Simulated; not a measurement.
# Cl4ErCs2, a composed functional: a self-consistent calculation at fixed positions

Program: an electronic-structure code (development build), plane waves with its own PAW datasets. The cell is a known structure type with other elements put in, then strained and with its atoms displaced. It was generated, and needn't be a real material.

## Input

Lengths are in Å, energies in eV and positions fractional. Keys for the starting density, mixing and convergence are left out.

```yaml
crystal:
  lattice:
    - [0.001308, 5.421438, 0.014469]
    - [5.402041, 0.001308, -0.020476]
    - [2.734158, 2.68842, -8.624422]
  atoms:
    - { symbol: Cl, position: [0.165626, 0.141829, 0.687334] }
    - { symbol: Cl, position: [0.836752, 0.826576, 0.318259] }
    - { symbol: Er, position: [0.001295, 0.002035, 0.992387] }
    - { symbol: Cs, position: [0.354573, 0.352787, 0.288307] }
    - { symbol: Cs, position: [0.657796, 0.647967, 0.711239] }
    - { symbol: Cl, position: [0.985331, 0.497693, 0.005926] }
    - { symbol: Cl, position: [0.501842, 0.009369, 0.999781] }
kpoints:
  mp_grid: { grid: [4, 4, 2], shift: [0.0, 0.5, 0.5] }
magnetization:
  spin_polarized: false
scf:
  occupations: { method: fermi_dirac }
  lower_state_search: "off"
hamiltonian:
  pseudopotentials: { kind: paw }
  xc: { exchange: rpbe, correlation: lda }
basis:
  ecutwfc: 420
```

## Result

- Free energy: -28086.0500 eV per cell, -4012.2929 eV per atom (its zero depends on the PAW datasets)
- Energy extrapolated to zero smearing: -28085.7663 eV per cell
- Valence electrons: 68
- k-points at the start of the run: 16
- Spin: not polarised

Electrons near each atom are the smooth valence density's integral over a sphere (radii in Å: Cl 1.28, Er 1.40, Cs 1.40). The spheres may overlap, only waves up to 11 Å⁻¹ are summed, and the values aren't ionic charges.

| Atom | Electrons |
|---|---|
| Cl 1 | 6.29 |
| Cl 2 | 6.27 |
| Er 3 | 20.11 |
| Cs 4 | 6.71 |
| Cs 5 | 6.71 |
| Cl 6 | 6.34 |
| Cl 7 | 6.33 |

Long-wave Fourier components of the smooth valence density, as its integral over the cell times exp(-iG·r), in electrons:

| h k l | d, Å | Re | Im |
|---|---|---|---|
| 0 0 1 | 8.621 | 24.7 | 0.81 |
| 1 0 0 | 5.180 | 17.6 | 0.68 |
| 0 1 1 | 5.166 | 17.3 | 0.96 |
| 1 0 1 | 5.164 | 17.5 | 1.22 |
| 0 1 0 | 5.144 | 17.7 | 0.00 |
| 0 0 2 | 4.311 | 11.6 | 1.56 |
| 1 0 -1 | 3.954 | 15.8 | -0.71 |
| 0 1 2 | 3.951 | 15.6 | 0.81 |
| 1 0 2 | 3.933 | 15.5 | 1.73 |
| 0 1 -1 | 3.921 | 15.8 | -2.72 |
| 1 1 1 | 3.828 | 25.6 | 0.80 |
| 1 -1 0 | 3.826 | 25.6 | -1.85 |
| 1 -1 -1 | 3.509 | 1.41 | -0.97 |
| 1 1 2 | 3.500 | 2.76 | 1.23 |

This state isn't known to be the ground state.
